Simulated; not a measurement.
# Cu2Se2, a composed functional: a self-consistent calculation at fixed positions

Program: an electronic-structure code (development build), plane waves with its own PAW datasets. The cell is a known structure type with other elements put in, then strained and with its atoms displaced. It was generated, and needn't be a real material.

## Input

Lengths are in Å, energies in eV and positions fractional. Keys for the starting density, mixing and convergence are left out.

```yaml
crystal:
  lattice:
    - [1.807383, 3.243969, 0.035076]
    - [-1.883674, 3.288016, 0.038674]
    - [-0.004857, 0.057478, 5.178558]
  atoms:
    - { symbol: Cu, position: [0.024993, 0.056068, 0.988239] }
    - { symbol: Cu, position: [0.001292, 0.958083, 0.542309] }
    - { symbol: Se, position: [0.309491, 0.229825, 0.23051] }
    - { symbol: Se, position: [0.702259, 0.607326, 0.734631] }
kpoints:
  mp_grid: { grid: [6, 6, 4], shift: [0.0, 0.0, 0.5] }
magnetization:
  spin_polarized: false
scf:
  occupations: { method: gaussian, width: 0.0115 }
  lower_state_search: "off"
hamiltonian:
  pseudopotentials: { kind: paw }
  xc:
    exchange: { pbe: { weight: 1.0, kappa: 0.734, mu: 0.1613 } }
    correlation: { pbe: { weight: 1.0, beta: 0.0694 } }
basis:
  ecutwfc: 420
```

## Result

- Free energy: -24071.5472 eV per cell, -6017.8868 eV per atom (its zero depends on the PAW datasets)
- Energy extrapolated to zero smearing: -24071.5471 eV per cell
- Valence electrons: 70
- k-points at the start of the run: 72
- Spin: not polarised

Electrons near each atom are the smooth valence density's integral over a sphere (radii in Å: Cu 1.40, Se 1.40). The spheres may overlap, only waves up to 11 Å⁻¹ are summed, and the values aren't ionic charges.

| Atom | Electrons |
|---|---|
| Cu 1 | 19.35 |
| Cu 2 | 18.87 |
| Se 3 | 15.43 |
| Se 4 | 15.31 |

Long-wave Fourier components of the smooth valence density, as the integral over the cell of the density times exp(-iG·r), in electrons:

| h k l | d, Å | Re | Im |
|---|---|---|---|
| 0 0 1 | 5.178 | 0.91 | 5.78 |
| 1 1 0 | 3.265 | 12.4 | -11.4 |
| 0 1 0 | 3.246 | 21.1 | -5.48 |
| 1 0 0 | 3.181 | 22.2 | -2.19 |
| 1 1 1 | 2.790 | 9.86 | 1.61 |
| 0 1 1 | 2.765 | -16.1 | -14.9 |
| 0 1 -1 | 2.735 | 17.9 | -5.47 |
| 1 1 -1 | 2.734 | -13.2 | -19.5 |
| 1 0 1 | 2.722 | -18.7 | 1.21 |
| 1 0 -1 | 2.699 | 18.8 | -9.48 |
| 0 0 2 | 2.589 | 5.83 | -9.16 |
| 1 1 2 | 2.051 | 31.3 | 0.46 |
| 0 1 2 | 2.036 | 26.5 | -1.80 |
| 1 0 2 | 2.017 | 25.9 | -5.17 |

This state isn't known to be the ground state.
